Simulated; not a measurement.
# Pt3Y, a composed functional: a self-consistent calculation at fixed positions

Program: an electronic-structure code (development build), plane waves with its own PAW datasets. The cell is a crystal's, with a point defect. It was generated, and needn't be a real material.

## Input

Lengths are in Å, energies in eV and positions fractional. Keys for the starting density, mixing and convergence are left out.

```yaml
crystal:
  lattice:
    - [4.05216, 0.056485, -0.05551]
    - [0.056485, 4.144649, 0.099739]
    - [-0.05551, 0.099739, 4.15629]
  atoms:
    - { symbol: Pt, position: [0.92197, 0.516104, 0.526326] }
    - { symbol: "Y", position: [0.549448, 0.000566, 0.455145] }
    - { symbol: Pt, position: [0.51222, 0.521892, 0.932003] }
    - { symbol: Pt, position: [0.958086, 0.014154, 0.028516] }
kpoints:
  mp_grid: { grid: [5, 4, 4], shift: [0.0, 0.0, 0.5] }
magnetization:
  spin_polarized: false
scf:
  occupations: { method: fermi_dirac }
  lower_state_search: "off"
hamiltonian:
  pseudopotentials: { kind: paw }
  xc: { exchange: slater, correlation: none }
basis:
  ecutwfc: 420
```

## Result

- Free energy: -39718.7191 eV per cell, -9929.6798 eV per atom (its zero depends on the PAW datasets)
- Energy extrapolated to zero smearing: -39718.6722 eV per cell
- Valence electrons: 65
- k-points at the start of the run: 40
- Spin: not polarised

Electrons near each atom are the smooth valence density's integral over a sphere (radii in Å: Pt 1.40, Y 1.40). The spheres may overlap, only waves up to 11 Å⁻¹ are summed, and the values aren't ionic charges.

| Atom | Electrons |
|---|---|
| Pt 1 | 17.21 |
| Y 2 | 9.45 |
| Pt 3 | 17.12 |
| Pt 4 | 17.07 |

Long-wave Fourier components of the smooth valence density, as its integral over the cell times exp(-iG·r), in electrons:

| h k l | d, Å | Re | Im |
|---|---|---|---|
| 0 0 1 | 4.152 | 5.48 | 3.44 |
| 0 1 0 | 4.140 | -6.29 | 2.03 |
| 1 0 0 | 4.050 | 4.72 | 13.1 |
| 0 1 1 | 3.005 | 5.44 | -10.3 |
| 1 0 -1 | 2.940 | -3.85 | 0.32 |
| 1 1 0 | 2.937 | 6.10 | -2.82 |
| 0 1 -1 | 2.863 | 7.15 | 8.54 |
| 1 0 1 | 2.859 | -4.16 | -6.19 |
| 1 -1 0 | 2.854 | 6.68 | -0.03 |
| 1 1 1 | 2.414 | 28.9 | 3.51 |
| 1 -1 -1 | 2.413 | 24.5 | 4.92 |
| 1 1 -1 | 2.382 | 24.6 | 0.17 |
| 1 -1 1 | 2.296 | 25.5 | 8.25 |
| 0 0 2 | 2.076 | 19.7 | 2.10 |

This state isn't known to be the ground state.
